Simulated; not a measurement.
# Ge2Rb2S2, PBE: a self-consistent calculation at fixed positions

Program: an electronic-structure code (development build), plane waves with its own PAW datasets. The cell is a known structure type with other elements put in, then strained and with its atoms displaced. It was generated, and needn't be a real material.

## Input

Lengths are in Å, energies in eV and positions fractional. Keys for the starting density, mixing and convergence are left out.

```yaml
crystal:
  lattice:
    - [4.138617, -0.042139, -0.008406]
    - [-0.042139, 4.140361, 0.034371]
    - [-0.018488, 0.075598, 8.667536]
  atoms:
    - { symbol: Ge, position: [0.011813, 0.983934, 0.970079] }
    - { symbol: Ge, position: [0.472866, 0.468206, 0.010597] }
    - { symbol: Rb, position: [0.987038, 0.477285, 0.277619] }
    - { symbol: Rb, position: [0.47989, 0.052853, 0.713214] }
    - { symbol: S, position: [0.99957, 0.499486, 0.601824] }
    - { symbol: S, position: [0.561196, 0.982236, 0.389251] }
kpoints:
  mp_grid: { grid: [4, 4, 2], shift: [0.0, 0.5, 0.5] }
magnetization:
  spin_polarized: false
scf:
  occupations: { method: fermi_dirac }
  lower_state_search: "off"
hamiltonian:
  pseudopotentials: { kind: paw }
  xc: pbe
basis:
  ecutwfc: 420
```

## Result

- Free energy: -16925.7300 eV per cell, -2820.9550 eV per atom (its zero depends on the PAW datasets)
- Energy extrapolated to zero smearing: -16925.6188 eV per cell
- Valence electrons: 58
- k-points at the start of the run: 16
- Spin: not polarised

Electrons near each atom are the smooth valence density's integral over a sphere (radii in Å: Ge 1.40, Rb 1.40, S 1.32). The spheres may overlap, only waves up to 11 Å⁻¹ are summed, and the values aren't ionic charges.

| Atom | Electrons |
|---|---|
| Ge 1 | 12.58 |
| Ge 2 | 12.59 |
| Rb 3 | 7.60 |
| Rb 4 | 7.62 |
| S 5 | 5.08 |
| S 6 | 5.09 |

Long-wave Fourier components of the smooth valence density, as its integral over the cell times exp(-iG·r), in electrons:

| h k l | d, Å | Re | Im |
|---|---|---|---|
| 0 0 1 | 8.667 | 14.2 | 1.25 |
| 0 0 2 | 4.333 | 12.9 | 2.16 |
| 0 1 0 | 4.139 | -0.12 | -3.36 |
| 1 0 0 | 4.138 | 0.45 | -1.49 |
| 0 1 1 | 3.760 | 0.76 | 7.48 |
| 1 0 -1 | 3.740 | -2.03 | -0.24 |
| 1 0 1 | 3.728 | 1.88 | -6.79 |
| 0 1 -1 | 3.711 | -0.96 | -9.06 |
| 0 1 2 | 3.019 | -1.69 | 7.57 |
| 1 0 -2 | 2.998 | 0.86 | -5.19 |
| 1 0 2 | 2.987 | -1.64 | 1.15 |
| 0 1 -2 | 2.968 | 0.91 | -5.86 |
| 1 -1 0 | 2.957 | 6.17 | -2.26 |
| 1 1 0 | 2.897 | 5.40 | 4.21 |

This state isn't known to be the ground state.
